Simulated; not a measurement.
# K2Cr2As2, a composed functional: a self-consistent calculation at fixed positions

Program: an electronic-structure code (development build), plane waves with its own PAW datasets. The cell is a known structure type with other elements put in, at an estimated volume. It was generated, and needn't be a real material.

## Input

Lengths are in Å, energies in eV and positions fractional. Keys for the starting density, mixing and convergence are left out.

```yaml
crystal:
  lattice:
    - [3.83276011, 0.0, 0.0]
    - [-1.91638055, 3.31927089, 0.0]
    - [0.0, 0.0, 11.97480571]
  symmetry: { detect: false, time_reversal: true }
  atoms:
    - { symbol: K, position: [0.3333, 0.6667, 0.0] }
    - { symbol: K, position: [0.6666, 0.3333, 0.5] }
    - { symbol: Cr, position: [0.0, 0.0, 0.2823], spin: 3.0 }
    - { symbol: Cr, position: [0.0, 0.0, 0.7823], spin: 3.0 }
    - { symbol: As, position: [0.3333, 0.6667, 0.6795] }
    - { symbol: As, position: [0.6666, 0.3333, 0.1795] }
kpoints:
  mp_grid: { grid: [5, 5, 2], shift: [0.0, 0.0, 0.5] }
magnetization:
  spin_polarized: true
scf:
  occupations: { method: gaussian, width: 0.0562 }
  lower_state_search: standard
hamiltonian:
  pseudopotentials: { kind: paw }
  xc:
    exchange: { pbe: { weight: 1.0, kappa: 0.902, mu: 0.1566 } }
    correlation: { pbe: 1.0 }
basis:
  ecutwfc: 420
```

## Result

- Free energy: -19406.9456 eV per cell, -3234.4909 eV per atom (its zero depends on the PAW datasets)
- Energy extrapolated to zero smearing: -19406.9454 eV per cell
- Valence electrons: 76
- k-points at the start of the run: 25
- Spin: collinear
- Total spin moment of the cell: about 0.0 μB

Electrons near each atom are the smooth valence density's integral over a sphere (radii in Å: K 1.40, Cr 1.40, As 1.40). The spheres may overlap, only waves up to 11 Å⁻¹ are summed, and the values aren't ionic charges. The spin moments are the program's own, from other spheres that don't overlap.

| Atom | Electrons | Spin moment, μB |
|---|---|---|
| K 1 | 7.91 | -0.04 |
| K 2 | 7.91 | 0.04 |
| Cr 3 | 13.03 | 3.25 |
| Cr 4 | 13.03 | -3.25 |
| As 5 | 14.14 | 0.21 |
| As 6 | 14.14 | -0.21 |

Long-wave Fourier components of the smooth valence density, as its integral over the cell times exp(-iG·r), in electrons:

| h k l | d, Å | Re | Im |
|---|---|---|---|
| 0 0 2 | 5.987 | -25.0 | -11.2 |
| 0 1 0 | 3.319 | 3.59 | 0.00 |
| 1 -1 0 | 3.319 | 3.58 | -0.01 |
| 1 0 0 | 3.319 | 3.58 | -0.01 |
| 0 1 1 | 3.199 | -16.5 | 1.42 |
| 0 1 -1 | 3.199 | 16.5 | 1.42 |
| 1 -1 1 | 3.199 | -16.5 | 1.42 |
| 1 -1 -1 | 3.199 | 16.5 | 1.43 |
| 1 0 1 | 3.199 | 16.5 | -1.42 |
| 1 0 -1 | 3.199 | -16.5 | -1.43 |
| 0 0 4 | 2.994 | 19.0 | 6.15 |
| 0 1 2 | 2.903 | -15.5 | 14.7 |
| 0 1 -2 | 2.903 | -15.5 | -14.7 |
| 1 -1 2 | 2.903 | -15.5 | 14.7 |

This state isn't known to be the ground state.
